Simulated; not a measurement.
# Zr2Al4C5, PBE: a self-consistent calculation at fixed positions

Program: an electronic-structure code (development build), plane waves with its own PAW datasets. The cell matches entry 1528898 of the Crystallography Open Database, at 1.039 times its volume per atom.

## Input

Lengths are in Å, energies in eV and positions fractional. Keys for the starting density, mixing and convergence are left out.

```yaml
crystal:
  lattice:
    - [3.364757, 0.0, 0.0]
    - [-1.682379, 2.913976, 0.0]
    - [-1.682379, 0.971325, 13.826312]
  atoms:
    - { symbol: Zr, position: [0.6298, 0.3702, 0.8894] }
    - { symbol: Al, position: [0.1752, 0.8248, 0.5256] }
    - { symbol: Al, position: [0.352, 0.648, 0.056] }
    - { symbol: C, position: [0.0, 0.0, 0.0] }
    - { symbol: C, position: [0.266, 0.734, 0.798] }
    - { symbol: Al, position: [0.0696, 0.9304, 0.2088] }
    - { symbol: Zr, position: [0.8984, 0.1016, 0.6952] }
    - { symbol: C, position: [0.5303, 0.4697, 0.5909] }
    - { symbol: C, position: [0.3993, 0.6007, 0.1979] }
    - { symbol: Al, position: [0.4502, 0.5498, 0.3506] }
    - { symbol: C, position: [0.1283, 0.8717, 0.3849] }
kpoints:
  mp_grid: { grid: [6, 6, 2], shift: [0.5, 0.5, 0.0] }
magnetization:
  spin_polarized: false
scf:
  occupations: { method: fermi_dirac }
  lower_state_search: "off"
hamiltonian:
  pseudopotentials: { kind: paw }
  xc: pbe
basis:
  ecutwfc: 420
```

## Result

- Free energy: -11776.2711 eV per cell, -1070.5701 eV per atom (its zero depends on the PAW datasets)
- Energy extrapolated to zero smearing: -11776.2341 eV per cell
- Valence electrons: 56
- k-points at the start of the run: 24
- Spin: not polarised

Electrons near each atom are the smooth valence density's integral over a sphere (radii in Å: Zr 1.40, Al 1.40, C 1.06). The spheres may overlap, only waves up to 11 Å⁻¹ are summed, and the values aren't ionic charges.

| Atom | Electrons |
|---|---|
| Zr 1 | 10.20 |
| Al 2 | 2.64 |
| Al 3 | 2.82 |
| C 4 | 3.84 |
| C 5 | 3.82 |
| Al 6 | 2.97 |
| Zr 7 | 10.14 |
| C 8 | 3.81 |
| C 9 | 4.14 |
| Al 10 | 2.90 |
| C 11 | 3.99 |

Long-wave Fourier components of the smooth valence density, as its integral over the cell times exp(-iG·r), in electrons:

| h k l | d, Å | Re | Im |
|---|---|---|---|
| 0 0 1 | 13.826 | 3.99 | 12.3 |
| 0 0 2 | 6.913 | -5.21 | 2.66 |
| 0 0 3 | 4.609 | 3.21 | 3.34 |
| 0 0 4 | 3.457 | -4.72 | 6.97 |
| 1 0 0 | 2.907 | 0.08 | 1.32 |
| 0 1 0 | 2.907 | 0.08 | -1.32 |
| 1 -1 -1 | 2.907 | 0.08 | -1.32 |
| 0 1 1 | 2.886 | 4.46 | -0.72 |
| 1 0 -1 | 2.886 | 4.46 | 0.72 |
| 1 -1 0 | 2.886 | 4.45 | -0.72 |
| 1 0 1 | 2.805 | -8.56 | 2.90 |
| 0 1 -1 | 2.805 | -8.56 | -2.90 |
| 1 -1 -2 | 2.805 | -8.56 | -2.90 |
| 0 0 5 | 2.765 | 0.83 | -0.42 |

This state isn't known to be the ground state.
